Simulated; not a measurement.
# Ir2, PBE: a self-consistent calculation at fixed positions

Program: an electronic-structure code (development build), plane waves with its own PAW datasets. The cell is a known structure type with other elements put in, then strained and with its atoms displaced. It was generated, and needn't be a real material.

## Input

Lengths are in Å, energies in eV and positions fractional. Keys for the starting density, mixing and convergence are left out.

```yaml
crystal:
  lattice:
    - [2.739947, 0.004831, -0.00153]
    - [-1.36579, 2.375119, -0.015369]
    - [-0.002415, -0.029416, 4.34006]
  atoms:
    - { symbol: Ir, position: [0.402891, 0.625054, 0.249145] }
    - { symbol: Ir, position: [0.701624, 0.38324, 0.812189] }
kpoints:
  mp_grid: { grid: [7, 7, 4], shift: [0.0, 0.5, 0.5] }
magnetization:
  spin_polarized: false
scf:
  occupations: { method: fermi_dirac, width: 0.0193 }
hamiltonian:
  pseudopotentials: { kind: paw }
  xc: pbe
basis:
  ecutwfc: 420
```

## Result

- Free energy: -23869.2968 eV per cell, -11934.6484 eV per atom (its zero depends on the PAW datasets)
- Energy extrapolated to zero smearing: -23869.2950 eV per cell
- Valence electrons: 34
- k-points at the start of the run: 98
- Spin: not polarised

Electrons near each atom are the smooth valence density's integral over a sphere (radii in Å: Ir 1.40). The spheres may overlap, only waves up to 11 Å⁻¹ are summed, and the values aren't ionic charges.

| Atom | Electrons |
|---|---|
| Ir 1 | 16.45 |
| Ir 2 | 16.45 |

Long-wave Fourier components of the smooth valence density, as its integral over the cell times exp(-iG·r), in electrons:

| h k l | d, Å | Re | Im |
|---|---|---|---|
| 0 0 1 | 4.340 | 5.02 | -0.98 |
| 1 0 0 | 2.378 | -8.39 | 2.86 |
| 0 1 0 | 2.377 | -10.9 | 0.28 |
| 1 -1 0 | 2.370 | -1.77 | 0.55 |
| 0 0 2 | 2.170 | -11.1 | 4.52 |
| 0 1 -1 | 2.097 | -9.95 | -1.67 |
| 1 0 -1 | 2.092 | 8.15 | -1.11 |
| 1 -1 1 | 2.085 | 10.2 | -5.48 |
| 1 0 1 | 2.078 | -9.53 | 5.47 |
| 1 -1 -1 | 2.075 | -12.0 | 1.32 |
| 0 1 1 | 2.073 | 6.20 | -1.38 |
| 0 1 -2 | 1.614 | 2.60 | 0.98 |
| 1 0 -2 | 1.609 | 6.06 | 0.35 |
| 1 -1 2 | 1.605 | 2.77 | -2.27 |

This state isn't known to be the ground state.
